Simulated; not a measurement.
# Tb2Ge4, r2SCAN: a self-consistent calculation at fixed positions

Program: an electronic-structure code (development build), plane waves with its own PAW datasets. The cell is a known structure type with other elements put in, then strained and with its atoms displaced. It was generated, and needn't be a real material.

## Input

Lengths are in Å, energies in eV and positions fractional. Keys for the starting density, mixing and convergence are left out.

```yaml
crystal:
  lattice:
    - [0.000706, 4.024901, -0.015585]
    - [4.031811, 0.000706, -0.001652]
    - [2.019119, 2.039782, -7.015814]
  atoms:
    - { symbol: Tb, position: [0.022525, 0.003278, 0.993385] }
    - { symbol: Tb, position: [0.739437, 0.246214, 0.519545] }
    - { symbol: Ge, position: [0.444429, 0.402925, 0.162638] }
    - { symbol: Ge, position: [0.191559, 0.700603, 0.654069] }
    - { symbol: Ge, position: [0.326519, 0.835326, 0.331987] }
    - { symbol: Ge, position: [0.64682, 0.619366, 0.804204] }
kpoints:
  mp_grid: { grid: [5, 5, 3], shift: [0.0, 0.5, 0.5] }
magnetization:
  spin_polarized: false
scf:
  occupations: { method: fermi_dirac }
  lower_state_search: standard
hamiltonian:
  pseudopotentials: { kind: paw }
  xc: r2scan
basis:
  ecutwfc: 500
```

## Result

- Free energy: -37116.4405 eV per cell, -6186.0734 eV per atom (its zero depends on the PAW datasets)
- Energy extrapolated to zero smearing: -37116.3132 eV per cell
- Valence electrons: 94
- k-points at the start of the run: 38
- Spin: not polarised

Electrons near each atom are the smooth valence density's integral over a sphere (radii in Å: Tb 1.40, Ge 1.40). The spheres may overlap, only waves up to 11 Å⁻¹ are summed, and the values aren't ionic charges.

| Atom | Electrons |
|---|---|
| Tb 1 | 16.90 |
| Tb 2 | 16.98 |
| Ge 3 | 13.30 |
| Ge 4 | 13.61 |
| Ge 5 | 13.43 |
| Ge 6 | 13.56 |

Long-wave Fourier components of the smooth valence density, as its integral over the cell times exp(-iG·r), in electrons:

| h k l | d, Å | Re | Im |
|---|---|---|---|
| 0 0 1 | 7.007 | -2.53 | 3.36 |
| 1 0 1 | 3.876 | -5.98 | 6.71 |
| 0 1 1 | 3.876 | -6.05 | -4.97 |
| 0 1 0 | 3.874 | -0.75 | 7.11 |
| 1 0 0 | 3.861 | -5.43 | -3.19 |
| 0 0 2 | 3.503 | 3.22 | -5.68 |
| 1 0 2 | 3.061 | 14.7 | 11.3 |
| 0 1 2 | 3.053 | 9.07 | -11.2 |
| 0 1 -1 | 3.051 | 14.0 | 7.39 |
| 1 0 -1 | 3.038 | 17.4 | -12.3 |
| 1 1 1 | 2.849 | -0.61 | -3.28 |
| 1 -1 0 | 2.848 | -0.50 | -6.94 |
| 1 1 2 | 2.645 | 38.1 | -4.57 |
| 1 -1 1 | 2.643 | 37.2 | -1.48 |

This state isn't known to be the ground state.
